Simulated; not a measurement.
# TlClO4HoInAg2, PBE: a self-consistent calculation at fixed positions

Program: an electronic-structure code (development build), plane waves with its own PAW datasets. The cell is a stack of two films. It was generated, and needn't be a real material.

## Input

Lengths are in Å, energies in eV and positions fractional. Keys for the starting density, mixing and convergence are left out.

```yaml
crystal:
  lattice:
    - [5.151199, 0.12565, -0.112229]
    - [-2.684416, -4.475618, 0.009564]
    - [-0.195994, 0.093871, 8.860004]
  atoms:
    - { symbol: Tl, position: [0.432343, 0.763749, 0.10241] }
    - { symbol: Cl, position: [0.092007, 0.097742, 0.37257] }
    - { symbol: O, position: [0.255568, 0.420679, 0.439906] }
    - { symbol: O, position: [0.755229, 0.930121, 0.439254] }
    - { symbol: O, position: [0.262129, 0.92133, 0.439541] }
    - { symbol: O, position: [0.093775, 0.095598, 0.165434] }
    - { symbol: Ho, position: [0.774213, 0.642503, 0.938325] }
    - { symbol: In, position: [0.118587, 0.318602, 0.738334] }
    - { symbol: Ag, position: [0.778672, 0.644298, 0.632322] }
    - { symbol: Ag, position: [0.444777, 0.978189, 0.836308] }
kpoints:
  mp_grid: { grid: [4, 4, 2], shift: [0.0, 0.5, 0.5] }
magnetization:
  spin_polarized: false
scf:
  occupations: { method: fermi_dirac }
  lower_state_search: "off"
hamiltonian:
  pseudopotentials: { kind: paw }
  xc: pbe
basis:
  ecutwfc: 420
```

## Result

- Free energy: -46876.9798 eV per cell, -4687.6980 eV per atom (its zero depends on the PAW datasets)
- Energy extrapolated to zero smearing: -46876.5823 eV per cell
- Valence electrons: 116
- k-points at the start of the run: 16
- Spin: not polarised

Electrons near each atom are the smooth valence density's integral over a sphere (radii in Å: Tl 1.40, Cl 1.28, O 0.95, Ho 1.40, In 1.40, Ag 1.40). The spheres may overlap, only waves up to 11 Å⁻¹ are summed, and the values aren't ionic charges.

| Atom | Electrons |
|---|---|
| Tl 1 | 11.32 |
| Cl 2 | 8.01 |
| O 3 | 5.75 |
| O 4 | 5.67 |
| O 5 | 5.56 |
| O 6 | 5.48 |
| Ho 7 | 19.04 |
| In 8 | 11.34 |
| Ag 9 | 17.97 |
| Ag 10 | 18.12 |

Long-wave Fourier components of the smooth valence density, as its integral over the cell times exp(-iG·r), in electrons:

| h k l | d, Å | Re | Im |
|---|---|---|---|
| 0 0 1 | 8.852 | 6.33 | 25.0 |
| 1 -1 0 | 4.542 | 17.1 | -4.55 |
| 0 0 2 | 4.426 | 4.69 | 10.6 |
| 0 1 0 | 4.408 | 5.18 | 24.3 |
| 1 0 0 | 4.349 | -2.87 | 5.15 |
| 1 -1 -1 | 4.087 | -23.5 | 0.32 |
| 1 -1 1 | 3.996 | 3.05 | -7.63 |
| 0 1 -1 | 3.982 | 5.89 | 20.7 |
| 1 0 -1 | 3.981 | 0.76 | 8.10 |
| 0 1 1 | 3.910 | -4.02 | 0.39 |
| 1 0 1 | 3.830 | -27.5 | 0.79 |
| 1 -1 -2 | 3.215 | 3.29 | 1.91 |
| 1 0 -2 | 3.181 | -8.88 | 20.2 |
| 0 1 -2 | 3.159 | -12.1 | 2.36 |

This state isn't known to be the ground state.
